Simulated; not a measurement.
# Cr2O2S2, PBEsol: a self-consistent calculation at fixed positions

Program: an electronic-structure code (development build), plane waves with its own PAW datasets. The cell is a known structure type with other elements put in, then strained and with its atoms displaced. It was generated, and needn't be a real material.

## Input

Lengths are in Å, energies in eV and positions fractional. Keys for the starting density, mixing and convergence are left out.

```yaml
crystal:
  lattice:
    - [3.571709, -0.067315, -0.060818]
    - [-0.056319, 2.951687, -0.108099]
    - [-0.131618, -0.279613, 7.845205]
  atoms:
    - { symbol: Cr, position: [0.251126, 0.251445, 0.10302] }
    - { symbol: Cr, position: [0.758977, 0.726389, 0.893538] }
    - { symbol: O, position: [0.257176, 0.762749, 0.959375] }
    - { symbol: O, position: [0.76809, 0.24806, 0.038903] }
    - { symbol: S, position: [0.255001, 0.783418, 0.31726] }
    - { symbol: S, position: [0.7374, 0.209242, 0.676115] }
kpoints:
  mp_grid: { grid: [5, 6, 3], shift: [0.5, 0.5, 0.0] }
magnetization:
  spin_polarized: false
scf:
  occupations: { method: fermi_dirac }
  lower_state_search: "off"
hamiltonian:
  pseudopotentials: { kind: paw }
  xc: pbesol
basis:
  ecutwfc: 420
```

## Result

- Free energy: -9589.6350 eV per cell, -1598.2725 eV per atom (its zero depends on the PAW datasets)
- Energy extrapolated to zero smearing: -9589.5036 eV per cell
- Valence electrons: 52
- k-points at the start of the run: 45
- Spin: not polarised

Electrons near each atom are the smooth valence density's integral over a sphere (radii in Å: Cr 1.40, O 0.95, S 1.32). The spheres may overlap, only waves up to 11 Å⁻¹ are summed, and the values aren't ionic charges.

| Atom | Electrons |
|---|---|
| Cr 1 | 15.24 |
| Cr 2 | 15.06 |
| O 3 | 5.92 |
| O 4 | 5.92 |
| S 5 | 5.29 |
| S 6 | 5.27 |

Long-wave Fourier components of the smooth valence density, as its integral over the cell times exp(-iG·r), in electrons:

| h k l | d, Å | Re | Im |
|---|---|---|---|
| 0 0 1 | 7.826 | 27.0 | 0.19 |
| 0 0 2 | 3.913 | 9.37 | 0.02 |
| 1 0 0 | 3.568 | 0.49 | -0.06 |
| 1 0 -1 | 3.292 | 16.0 | -0.34 |
| 1 0 1 | 3.204 | -14.0 | -0.17 |
| 0 1 0 | 2.944 | 0.11 | -0.09 |
| 0 1 -1 | 2.825 | 7.73 | 0.48 |
| 0 1 1 | 2.692 | -9.96 | -0.75 |
| 1 0 -2 | 2.685 | 10.2 | -0.49 |
| 0 0 3 | 2.609 | 2.76 | 0.11 |
| 1 0 2 | 2.591 | -9.19 | 0.07 |
| 0 1 -2 | 2.440 | 21.0 | 0.51 |
| 1 -1 0 | 2.317 | 5.15 | -1.23 |
| 0 1 2 | 2.274 | -20.1 | -1.43 |

This state isn't known to be the ground state.
